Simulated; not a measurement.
# Br2O2Am2, PBE0: a self-consistent calculation at fixed positions

Program: an electronic-structure code (development build), plane waves with its own PAW datasets. The cell is a known structure type with other elements put in, at an estimated volume. It was generated, and needn't be a real material.

## Input

Lengths are in Å, energies in eV and positions fractional. Keys for the starting density, mixing and convergence are left out.

```yaml
crystal:
  lattice:
    - [3.66688, 0.0, 0.0]
    - [0.0, 4.083915, 0.0]
    - [0.0, 0.0, 8.985172]
  atoms:
    - { symbol: Br, position: [0.25, 0.25, 0.16758] }
    - { symbol: Br, position: [0.75, 0.75, 0.83242] }
    - { symbol: O, position: [0.75, 0.75, 0.4679] }
    - { symbol: O, position: [0.25, 0.25, 0.5321] }
    - { symbol: Am, position: [0.75, 0.25, 0.39341], spin: 6.0 }
    - { symbol: Am, position: [0.25, 0.75, 0.60659], spin: -6.0 }
kpoints:
  mp_grid: { grid: [5, 5, 2], shift: [0, 0, 0] }
magnetization:
  spin_polarized: true
scf:
  occupations: { method: fermi_dirac, width: 0.0751 }
hamiltonian:
  pseudopotentials: { kind: paw }
  xc: pbe0
basis:
  ecutwfc: 420
```

## Result

- Free energy: -37931.4674 eV per cell, -6321.9112 eV per atom (its zero depends on the PAW datasets)
- Energy extrapolated to zero smearing: -37931.4674 eV per cell
- Valence electrons: 60
- k-points at the start of the run: 18
- Spin: collinear
- Total spin moment of the cell: about 0.0 μB

Electrons near each atom are the smooth valence density's integral over a sphere (radii in Å: Br 1.40, O 0.95, Am 1.40). The spheres may overlap, only waves up to 11 Å⁻¹ are summed, and the values aren't ionic charges. The spin moments are the program's own, from other spheres that don't overlap.

| Atom | Electrons | Spin moment, μB |
|---|---|---|
| Br 1 | 6.22 | -0.02 |
| Br 2 | 6.22 | 0.02 |
| O 3 | 5.93 | 0.00 |
| O 4 | 5.93 | 0.00 |
| Am 5 | 14.74 | 5.10 |
| Am 6 | 14.74 | -5.10 |

Long-wave Fourier components of the smooth valence density, as the integral over the cell of the density times exp(-iG·r), in electrons:

| h k l | d, Å | Re | Im |
|---|---|---|---|
| 0 0 1 | 8.985 | -29.3 | 0.00 |
| 0 0 2 | 4.493 | 10.6 | 0.00 |
| 0 1 1 | 3.718 | -18.1 | 0.00 |
| 0 1 -1 | 3.718 | 18.1 | 0.00 |
| 1 0 1 | 3.395 | 7.86 | 0.00 |
| 1 0 -1 | 3.395 | -7.86 | 0.00 |
| 0 1 2 | 3.022 | 8.53 | 0.00 |
| 0 1 -2 | 3.022 | -8.53 | 0.00 |
| 0 0 3 | 2.995 | -5.99 | 0.00 |
| 1 0 2 | 2.841 | -23.7 | 0.00 |
| 1 0 -2 | 2.841 | 23.7 | 0.00 |
| 1 1 0 | 2.728 | 2.23 | 0.00 |
| 1 -1 0 | 2.728 | -2.23 | 0.00 |
| 1 1 1 | 2.611 | -5.39 | 0.00 |

This state isn't known to be the ground state. An open f shell has many self-consistent states, and a run often ends in a higher one.
